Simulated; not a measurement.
# MoO6NiSr2, r2SCAN with spin-orbit coupling: a self-consistent calculation at fixed positions

Program: an electronic-structure code (development build), plane waves with its own PAW datasets. The cell is a known structure type with other elements put in, at an estimated volume. It was generated, and needn't be a real material.

## Input

Lengths are in Å, energies in eV and positions fractional. Keys for the starting density, mixing and convergence are left out.

```yaml
crystal:
  lattice:
    - [0.0, 3.964004, 3.964004]
    - [3.964004, 0.0, 3.964004]
    - [3.964004, 3.964004, 0.0]
  atoms:
    - { symbol: Mo, position: [0.0, 0.0, 0.0] }
    - { symbol: O, position: [0.75, 0.25, 0.25] }
    - { symbol: O, position: [0.25, 0.75, 0.25] }
    - { symbol: O, position: [0.25, 0.75, 0.75] }
    - { symbol: O, position: [0.75, 0.25, 0.75] }
    - { symbol: O, position: [0.25, 0.25, 0.75] }
    - { symbol: O, position: [0.75, 0.75, 0.25] }
    - { symbol: Ni, position: [0.5, 0.5, 0.5] }
    - { symbol: Sr, position: [0.25, 0.25, 0.25] }
    - { symbol: Sr, position: [0.75, 0.75, 0.75] }
kpoints:
  mp_grid: { grid: [4, 4, 4], shift: [0.0, 0.0, 0.0] }
magnetization:
  noncollinear: true
  spin_orbit: true
scf:
  occupations: { method: fermi_dirac }
hamiltonian:
  pseudopotentials: { kind: paw_fr }
  xc: r2scan
basis:
  ecutwfc: 500
```

## Result

- Free energy: -21326.3942 eV per cell, -2132.6394 eV per atom (its zero depends on the PAW datasets)
- Energy extrapolated to zero smearing: -21326.3048 eV per cell
- Valence electrons: 88
- k-points at the start of the run: 8
- Spin: spinor wavefunctions, with every site's spin moment under 0.01 μB

Electrons near each atom are the smooth valence density's integral over a sphere (radii in Å: Mo 1.40, O 0.95, Ni 1.38, Sr 1.40). The spheres may overlap, only waves up to 11 Å⁻¹ are summed, and the values aren't ionic charges.

| Atom | Electrons |
|---|---|
| Mo 1 | 13.21 |
| O 2 | 5.72 |
| O 3 | 5.72 |
| O 4 | 5.72 |
| O 5 | 5.72 |
| O 6 | 5.72 |
| O 7 | 5.72 |
| Ni 8 | 18.12 |
| Sr 9 | 8.00 |
| Sr 10 | 8.00 |

Long-wave Fourier components of the smooth valence density, as its integral over the cell times exp(-iG·r), in electrons:

| h k l | d, Å | Re | Im |
|---|---|---|---|
| 0 1 0 | 4.577 | -5.34 | 0.00 |
| 1 0 0 | 4.577 | -5.34 | 0.00 |
| 0 0 1 | 4.577 | -5.34 | 0.00 |
| 1 1 1 | 4.577 | -5.34 | 0.00 |
| 1 1 0 | 3.964 | 22.5 | 0.00 |
| 0 1 1 | 3.964 | 22.5 | 0.00 |
| 1 0 1 | 3.964 | 22.5 | 0.00 |
| 1 -1 0 | 2.803 | 19.8 | 0.00 |
| 0 1 -1 | 2.803 | 19.8 | 0.00 |
| 1 0 -1 | 2.803 | 19.8 | 0.00 |
| 1 2 1 | 2.803 | 19.8 | 0.00 |
| 2 1 1 | 2.803 | 19.8 | 0.00 |
| 1 1 2 | 2.803 | 19.8 | 0.00 |
| 0 2 1 | 2.390 | -6.24 | 0.00 |

A later search on this cell and these settings reached a state 123 meV per atom lower, so the state above isn't the ground state.
